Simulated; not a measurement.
# MgPt2, PBE: a self-consistent calculation at fixed positions

Program: an electronic-structure code (development build), plane waves with its own PAW datasets. The cell is a crystal's, with a point defect. It was generated, and needn't be a real material.

## Input

Lengths are in Å, energies in eV and positions fractional. Keys for the starting density, mixing and convergence are left out.

```yaml
crystal:
  lattice:
    - [3.816934, -0.059935, 0.190757]
    - [-0.059935, 3.765735, -0.005603]
    - [0.182891, -0.005372, 3.672783]
  atoms:
    - { symbol: Mg, position: [0.947794, 0.018539, 0.014808] }
    - { symbol: Pt, position: [0.529657, 0.488273, 0.974248] }
    - { symbol: Pt, position: [0.978286, 0.515481, 0.543954] }
kpoints:
  mp_grid: { grid: [5, 5, 5], shift: [0.5, 0.0, 0.0] }
magnetization:
  spin_polarized: false
scf:
  occupations: { method: fermi_dirac, width: 0.0739 }
  lower_state_search: "off"
hamiltonian:
  pseudopotentials: { kind: paw }
  xc: pbe
basis:
  ecutwfc: 420
```

## Result

- Free energy: -26969.1261 eV per cell, -8989.7087 eV per atom (its zero depends on the PAW datasets)
- Energy extrapolated to zero smearing: -26969.1065 eV per cell
- Valence electrons: 46
- k-points at the start of the run: 63
- Spin: not polarised

Electrons near each atom are the smooth valence density's integral over a sphere (radii in Å: Mg 1.40, Pt 1.40). The spheres may overlap, only waves up to 11 Å⁻¹ are summed, and the values aren't ionic charges.

| Atom | Electrons |
|---|---|
| Mg 1 | 9.51 |
| Pt 2 | 17.35 |
| Pt 3 | 17.37 |

Long-wave Fourier components of the smooth valence density, as its integral over the cell times exp(-iG·r), in electrons:

| h k l | d, Å | Re | Im |
|---|---|---|---|
| 1 0 0 | 3.801 | 7.49 | 6.73 |
| 0 1 0 | 3.764 | -18.0 | -0.62 |
| 0 0 1 | 3.659 | 7.99 | 4.80 |
| 1 0 1 | 2.778 | -13.3 | 3.34 |
| 1 -1 0 | 2.718 | 5.99 | -1.92 |
| 1 1 0 | 2.634 | 6.41 | -0.08 |
| 0 1 -1 | 2.625 | 6.49 | 2.36 |
| 0 1 1 | 2.623 | 6.07 | -7.05 |
| 1 0 -1 | 2.514 | -10.7 | 2.17 |
| 1 -1 1 | 2.261 | 21.3 | 1.04 |
| 1 1 1 | 2.211 | 20.8 | -0.65 |
| 1 -1 -1 | 2.111 | 17.6 | 3.60 |
| 1 1 -1 | 2.071 | 18.6 | 2.04 |
| 2 0 0 | 1.901 | 15.5 | 2.85 |

This state isn't known to be the ground state.
